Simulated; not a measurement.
# Ge2Ag2La2, LDA: a self-consistent calculation at fixed positions

Program: an electronic-structure code (development build), plane waves with its own PAW datasets. The cell is a known structure type with other elements put in, at an estimated volume, with no exact symmetry. It was generated, and needn't be a real material.

## Input

Lengths are in Å, energies in eV and positions fractional. Keys for the starting density, mixing and convergence are left out.

```yaml
crystal:
  lattice:
    - [2.24627356, 3.90107153, 0.00043772]
    - [-2.24163555, 3.89839386, 0.00180027]
    - [-0.00235952, 0.00223897, 7.80636904]
  atoms:
    - { symbol: Ge, position: [0.34108, 0.371945, 0.462892] }
    - { symbol: Ge, position: [0.68031, 0.627638, 0.93041] }
    - { symbol: Ag, position: [0.343856, 0.337552, 0.988518] }
    - { symbol: Ag, position: [0.708124, 0.650476, 0.522866] }
    - { symbol: La, position: [0.986373, 0.998262, 0.234317] }
    - { symbol: La, position: [0.924673, 0.996799, 0.751512] }
kpoints:
  mp_grid: { grid: [5, 5, 3], shift: [0.0, 0.5, 0.0] }
magnetization:
  spin_polarized: false
scf:
  occupations: { method: gaussian, width: 0.2167 }
  lower_state_search: "off"
hamiltonian:
  pseudopotentials: { kind: paw }
  xc: lda
basis:
  ecutwfc: 420
```

## Result

- Free energy: -35503.1585 eV per cell, -5917.1931 eV per atom (its zero depends on the PAW datasets)
- Energy extrapolated to zero smearing: -35503.1504 eV per cell
- Valence electrons: 88
- k-points at the start of the run: 38
- Spin: not polarised

Electrons near each atom are the smooth valence density's integral over a sphere (radii in Å: Ge 1.40, Ag 1.40, La 1.40). The spheres may overlap, only waves up to 11 Å⁻¹ are summed, and the values aren't ionic charges.

| Atom | Electrons |
|---|---|
| Ge 1 | 13.08 |
| Ge 2 | 13.19 |
| Ag 3 | 18.30 |
| Ag 4 | 18.28 |
| La 5 | 8.19 |
| La 6 | 8.34 |

Long-wave Fourier components of the smooth valence density, as the integral over the cell of the density times exp(-iG·r), in electrons:

| h k l | d, Å | Re | Im |
|---|---|---|---|
| 0 0 1 | 7.806 | 0.23 | 6.43 |
| 0 0 2 | 3.903 | 34.2 | 10.5 |
| 1 1 0 | 3.900 | -11.1 | 5.76 |
| 1 0 0 | 3.892 | -11.9 | 5.89 |
| 0 1 0 | 3.888 | -20.2 | -0.47 |
| 1 1 1 | 3.489 | 7.74 | 1.19 |
| 1 1 -1 | 3.488 | -2.94 | 7.70 |
| 1 0 -1 | 3.483 | 7.03 | -5.38 |
| 1 0 1 | 3.483 | -11.2 | -9.55 |
| 0 1 1 | 3.481 | -4.00 | -11.8 |
| 0 1 -1 | 3.479 | 7.63 | -5.70 |
| 1 1 2 | 2.760 | -23.9 | -0.32 |
| 1 1 -2 | 2.758 | -20.8 | 5.09 |
| 1 0 -2 | 2.756 | -24.5 | 3.79 |

This state isn't known to be the ground state.
